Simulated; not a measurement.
# Pb4Cl4F4, r2SCAN: a self-consistent calculation at fixed positions

Program: an electronic-structure code (development build), plane waves with its own PAW datasets. The cell is a slab in vacuum. It was generated, and needn't be a real material.

## Input

Lengths are in Å, energies in eV and positions fractional. Keys for the starting density, mixing and convergence are left out.

```yaml
crystal:
  lattice:
    - [5.829726, 0.0, 0.0]
    - [-0.161547, 7.184738, 0.0]
    - [0.0, 0.0, 21.61576876]
  atoms:
    - { symbol: Pb, position: [0.11127, 0.206228, 0.46508023] }
    - { symbol: Pb, position: [0.64449, 0.241399, 0.59692581] }
    - { symbol: Pb, position: [0.647336, 0.786183, 0.46924171] }
    - { symbol: Pb, position: [0.117609, 0.791969, 0.60676856] }
    - { symbol: Cl, position: [0.158658, 0.660938, 0.47209369] }
    - { symbol: Cl, position: [0.707754, 0.682966, 0.60062507] }
    - { symbol: Cl, position: [0.626684, 0.388056, 0.46840729] }
    - { symbol: Cl, position: [0.112221, 0.330568, 0.60523136] }
    - { symbol: F, position: [0.392219, 0.991399, 0.39323145] }
    - { symbol: F, position: [0.893578, 0.015259, 0.53731937] }
    - { symbol: F, position: [0.859229, 0.995127, 0.39462491] }
    - { symbol: F, position: [0.345724, 0.991958, 0.55102099] }
kpoints:
  mp_grid: { grid: [3, 3, 1], shift: [0.5, 0.5, 0.0] }
magnetization:
  spin_polarized: false
scf:
  occupations: { method: fermi_dirac }
  lower_state_search: "off"
hamiltonian:
  pseudopotentials: { kind: paw }
  xc: r2scan
efield:
  axis: 3
  dipole_correction: true
basis:
  ecutwfc: 500
```

## Result

- Free energy: -55263.8533 eV per cell, -4605.3211 eV per atom (its zero depends on the PAW datasets)
- Energy extrapolated to zero smearing: -55263.8373 eV per cell
- Valence electrons: 112
- k-points at the start of the run: 5
- Spin: not polarised

Electrons near each atom are the smooth valence density's integral over a sphere (radii in Å: Pb 1.40, Cl 1.28, F 0.96). The spheres may overlap, only waves up to 11 Å⁻¹ are summed, and the values aren't ionic charges.

| Atom | Electrons |
|---|---|
| Pb 1 | 11.66 |
| Pb 2 | 11.69 |
| Pb 3 | 11.71 |
| Pb 4 | 11.81 |
| Cl 5 | 6.16 |
| Cl 6 | 6.27 |
| Cl 7 | 6.16 |
| Cl 8 | 6.21 |
| F 9 | 6.60 |
| F 10 | 6.70 |
| F 11 | 6.62 |
| F 12 | 6.70 |

Long-wave Fourier components of the smooth valence density, as its integral over the cell times exp(-iG·r), in electrons:

| h k l | d, Å | Re | Im |
|---|---|---|---|
| 0 0 1 | 21.616 | -98.0 | 11.5 |
| 0 0 2 | 10.808 | 62.4 | -16.1 |
| 0 0 3 | 7.205 | -20.8 | 11.3 |
| 0 1 0 | 7.185 | 23.4 | 1.61 |
| 0 1 1 | 6.818 | -20.3 | -6.98 |
| 0 1 -1 | 6.818 | -20.1 | 4.57 |
| 0 1 2 | 5.983 | 11.6 | 7.85 |
| 0 1 -2 | 5.983 | 12.1 | -7.15 |
| 1 0 0 | 5.828 | 5.77 | 3.64 |
| 1 0 1 | 5.627 | -4.59 | 0.08 |
| 1 0 -1 | 5.627 | -4.87 | -6.81 |
| 0 0 4 | 5.404 | -10.7 | 0.17 |
| 1 0 2 | 5.130 | 2.20 | -2.29 |
| 1 0 -2 | 5.130 | 2.33 | 7.37 |

This state isn't known to be the ground state.
